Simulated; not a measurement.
# Si4O8, a composed functional: a self-consistent calculation at fixed positions

Program: an electronic-structure code (development build), plane waves with its own PAW datasets. The cell matches entry 8104536 of the Crystallography Open Database, at 0.970 times its volume per atom.

## Input

Lengths are in Å, energies in eV and positions fractional. Keys for the starting density, mixing and convergence are left out.

```yaml
crystal:
  lattice:
    - [4.33345121, 2.48643888, 0.0]
    - [4.33345121, -2.48643888, 0.0]
    - [0.0, 0.0, -8.12942777]
  atoms:
    - { symbol: Si, position: [0.7151, 0.6211, 0.8121] }
    - { symbol: Si, position: [0.2849, 0.3789, 0.3121] }
    - { symbol: Si, position: [0.6211, 0.7151, 0.1879] }
    - { symbol: Si, position: [0.3789, 0.2849, 0.6879] }
    - { symbol: O, position: [0.3315, 0.3315, 0.5] }
    - { symbol: O, position: [0.6685, 0.6685, 0.0] }
    - { symbol: O, position: [0.5714, 0.4286, 0.75] }
    - { symbol: O, position: [0.4286, 0.5714, 0.25] }
    - { symbol: O, position: [0.5711, 0.9359, 0.7208] }
    - { symbol: O, position: [0.4289, 0.0641, 0.2208] }
    - { symbol: O, position: [0.9359, 0.5711, 0.2792] }
    - { symbol: O, position: [0.0641, 0.4289, 0.7792] }
kpoints:
  mp_grid: { grid: [4, 4, 3], shift: [0.5, 0.5, 0.0] }
magnetization:
  spin_polarized: false
scf:
  occupations: { method: fermi_dirac, width: 0.0356 }
  lower_state_search: "off"
hamiltonian:
  pseudopotentials: { kind: paw }
  xc: { exchange: rpw86, correlation: pbe }
basis:
  ecutwfc: 420
```

## Result

- Free energy: -7187.9195 eV per cell, -598.9933 eV per atom (its zero depends on the PAW datasets)
- Energy extrapolated to zero smearing: -7187.9195 eV per cell
- Valence electrons: 64
- k-points at the start of the run: 12
- Spin: not polarised

Electrons near each atom are the smooth valence density's integral over a sphere (radii in Å: Si 1.40, O 0.95). The spheres may overlap, only waves up to 11 Å⁻¹ are summed, and the values aren't ionic charges.

| Atom | Electrons |
|---|---|
| Si 1 | 8.81 |
| Si 2 | 8.81 |
| Si 3 | 8.81 |
| Si 4 | 8.81 |
| O 5 | 6.12 |
| O 6 | 6.12 |
| O 7 | 6.12 |
| O 8 | 6.12 |
| O 9 | 6.12 |
| O 10 | 6.12 |
| O 11 | 6.12 |
| O 12 | 6.12 |

Long-wave Fourier components of the smooth valence density, as its integral over the cell times exp(-iG·r), in electrons:

| h k l | d, Å | Re | Im |
|---|---|---|---|
| 1 1 0 | 4.333 | -20.1 | 0.00 |
| 0 1 0 | 4.313 | -18.2 | 0.00 |
| 1 0 0 | 4.313 | -18.2 | 0.00 |
| 0 0 2 | 4.065 | -24.4 | 0.00 |
| 1 1 1 | 3.824 | 0.00 | -11.0 |
| 1 1 -1 | 3.824 | 0.00 | -11.0 |
| 0 1 1 | 3.810 | 5.69 | 9.32 |
| 0 1 -1 | 3.810 | -5.69 | 9.32 |
| 1 0 1 | 3.810 | -5.69 | 9.32 |
| 1 0 -1 | 3.810 | 5.69 | 9.32 |
| 1 1 2 | 2.965 | 4.38 | 0.00 |
| 1 1 -2 | 2.965 | 4.38 | 0.00 |
| 0 1 2 | 2.958 | 4.71 | -6.57 |
| 0 1 -2 | 2.958 | 4.71 | 6.57 |

This state isn't known to be the ground state.
